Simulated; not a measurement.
# Tb2Ge4Rh4, PBE: a self-consistent calculation at fixed positions

Program: an electronic-structure code (development build), plane waves with its own PAW datasets. The cell is a known structure type with other elements put in, at an estimated volume. It was generated, and needn't be a real material.

## Input

Lengths are in Å, energies in eV and positions fractional. Keys for the starting density, mixing and convergence are left out.

```yaml
crystal:
  lattice:
    - [0.0, 8.01661482, 0.0]
    - [4.00830741, 0.0, 0.0]
    - [2.00415371, 2.00415371, -5.07644419]
  atoms:
    - { symbol: Tb, position: [0.0, 0.0, 0.0], spin: -3.0 }
    - { symbol: Tb, position: [0.5, 0.0, 0.0], spin: -3.0 }
    - { symbol: Ge, position: [0.1864, 0.3728, 0.2544] }
    - { symbol: Ge, position: [0.6864, 0.3728, 0.2544] }
    - { symbol: Ge, position: [0.3136, 0.6272, 0.7456] }
    - { symbol: Ge, position: [0.8136, 0.6272, 0.7456] }
    - { symbol: Rh, position: [0.375, 0.25, 0.5], spin: 0.5 }
    - { symbol: Rh, position: [0.875, 0.25, 0.5], spin: 0.5 }
    - { symbol: Rh, position: [0.125, 0.75, 0.5], spin: 0.5 }
    - { symbol: Rh, position: [0.625, 0.75, 0.5], spin: 0.5 }
kpoints:
  mp_grid: { grid: [3, 5, 4], shift: [0.5, 0.5, 0.0] }
magnetization:
  spin_polarized: true
  magnetic_field: -113.3
scf:
  occupations: { method: cold, width: 0.0468 }
hamiltonian:
  pseudopotentials: { kind: paw }
  xc: pbe
basis:
  ecutwfc: 420
```

## Result

- Free energy: -62686.7002 eV per cell, -6268.6700 eV per atom (its zero depends on the PAW datasets)
- Energy extrapolated to zero smearing: -62686.7001 eV per cell
- Valence electrons: 162
- k-points at the start of the run: 31
- Spin: collinear
- Total spin moment of the cell: about -11.9 μB

Electrons near each atom are the smooth valence density's integral over a sphere (radii in Å: Tb 1.40, Ge 1.40, Rh 1.40). The spheres may overlap, only waves up to 11 Å⁻¹ are summed, and the values aren't ionic charges. The spin moments are the program's own, from other spheres that don't overlap.

| Atom | Electrons | Spin moment, μB |
|---|---|---|
| Tb 1 | 16.78 | -5.85 |
| Tb 2 | 16.78 | -5.85 |
| Ge 3 | 13.67 | 0.00 |
| Ge 4 | 13.67 | 0.00 |
| Ge 5 | 13.67 | 0.00 |
| Ge 6 | 13.67 | 0.00 |
| Rh 7 | 16.71 | -0.02 |
| Rh 8 | 16.71 | -0.02 |
| Rh 9 | 16.71 | -0.02 |
| Rh 10 | 16.71 | -0.02 |

Long-wave Fourier components of the smooth valence density, as its integral over the cell times exp(-iG·r), in electrons:

| h k l | d, Å | Re | Im |
|---|---|---|---|
| 0 0 1 | 5.076 | -27.7 | 0.00 |
| 2 0 1 | 3.728 | -3.39 | 0.00 |
| 0 1 0 | 3.728 | -3.40 | 0.00 |
| 0 1 1 | 3.728 | -3.39 | 0.00 |
| 2 0 0 | 3.728 | -3.39 | 0.00 |
| 2 1 1 | 2.834 | 18.5 | 0.00 |
| 2 -1 0 | 2.834 | 18.5 | 0.00 |
| 2 0 2 | 2.586 | 46.3 | 0.00 |
| 0 1 2 | 2.586 | 46.3 | 0.00 |
| 0 1 -1 | 2.586 | 46.3 | 0.00 |
| 2 0 -1 | 2.586 | 46.3 | 0.00 |
| 0 0 2 | 2.538 | 21.2 | 0.00 |
| 2 1 2 | 2.475 | 53.9 | 0.00 |
| 2 -1 1 | 2.475 | 53.9 | 0.00 |

This state isn't known to be the ground state. An open f shell has many self-consistent states, and a run often ends in a higher one.
